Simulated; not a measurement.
# Cs2Ni2Br6, r2SCAN: a self-consistent calculation at fixed positions

Program: an electronic-structure code (development build), plane waves with its own PAW datasets. The cell is a slab in vacuum. It was generated, and needn't be a real material.

## Input

Lengths are in Å, energies in eV and positions fractional. Keys for the starting density, mixing and convergence are left out.

```yaml
crystal:
  lattice:
    - [9.480256, 0.0, 0.0]
    - [-2.81387, -6.754493, 0.0]
    - [0.0, 0.0, 20.00491709]
  atoms:
    - { symbol: Cs, position: [0.335039, 0.167489, 0.5365362] }
    - { symbol: Cs, position: [0.917594, 0.460174, 0.57510446] }
    - { symbol: Ni, position: [0.874817, 0.942082, 0.44713612], spin: 2.0 }
    - { symbol: Ni, position: [0.630175, 0.806092, 0.55734045], spin: -2.0 }
    - { symbol: Br, position: [0.913959, 0.956047, 0.57312301] }
    - { symbol: Br, position: [0.079366, 0.799032, 0.42733046] }
    - { symbol: Br, position: [0.674277, 0.601564, 0.47006273] }
    - { symbol: Br, position: [0.353147, 0.674519, 0.54269191] }
    - { symbol: Br, position: [0.678459, 0.07068, 0.46639324] }
    - { symbol: Br, position: [0.085289, 0.288801, 0.42489554] }
kpoints:
  mp_grid: { grid: [2, 3, 1], shift: [0.0, 0.0, 0.0] }
magnetization:
  spin_polarized: true
scf:
  occupations: { method: fermi_dirac }
hamiltonian:
  pseudopotentials: { kind: paw }
  xc: r2scan
efield:
  axis: 3
  dipole_correction: true
basis:
  ecutwfc: 500
```

## Result

- Free energy: -39828.9521 eV per cell, -3982.8952 eV per atom (its zero depends on the PAW datasets)
- Energy extrapolated to zero smearing: -39828.9153 eV per cell
- Valence electrons: 96
- k-points at the start of the run: 4
- Spin: collinear
- Total spin moment of the cell: about 0.0 μB

Electrons near each atom are the smooth valence density's integral over a sphere (radii in Å: Cs 1.40, Ni 1.38, Br 1.40). The spheres may overlap, only waves up to 11 Å⁻¹ are summed, and the values aren't ionic charges. The spin moments are the program's own, from other spheres that don't overlap.

| Atom | Electrons | Spin moment, μB |
|---|---|---|
| Cs 1 | 6.67 | 0.00 |
| Cs 2 | 6.67 | 0.00 |
| Ni 3 | 17.12 | 1.52 |
| Ni 4 | 17.17 | -1.40 |
| Br 5 | 6.16 | 0.03 |
| Br 6 | 6.05 | 0.02 |
| Br 7 | 6.14 | -0.05 |
| Br 8 | 6.09 | -0.03 |
| Br 9 | 6.14 | -0.05 |
| Br 10 | 6.04 | 0.04 |

Long-wave Fourier components of the smooth valence density, as the integral over the cell of the density times exp(-iG·r), in electrons:

| h k l | d, Å | Re | Im |
|---|---|---|---|
| 0 0 1 | 20.005 | -88.4 | 2.12 |
| 0 0 2 | 10.002 | 68.0 | -3.51 |
| 1 0 0 | 8.751 | 10.3 | 25.0 |
| 1 0 1 | 8.018 | -9.46 | -31.8 |
| 1 0 -1 | 8.018 | -6.69 | -15.0 |
| 0 1 0 | 6.755 | 22.0 | 21.9 |
| 1 -1 0 | 6.747 | 23.9 | 22.0 |
| 0 0 3 | 6.668 | -40.6 | 3.75 |
| 1 0 2 | 6.586 | 3.99 | 34.7 |
| 1 0 -2 | 6.586 | 0.87 | 3.59 |
| 0 1 1 | 6.400 | -24.4 | -24.2 |
| 0 1 -1 | 6.400 | -17.1 | -16.7 |
| 1 -1 1 | 6.394 | -25.3 | -23.3 |
| 1 -1 -1 | 6.394 | -19.7 | -17.6 |

This state isn't known to be the ground state.
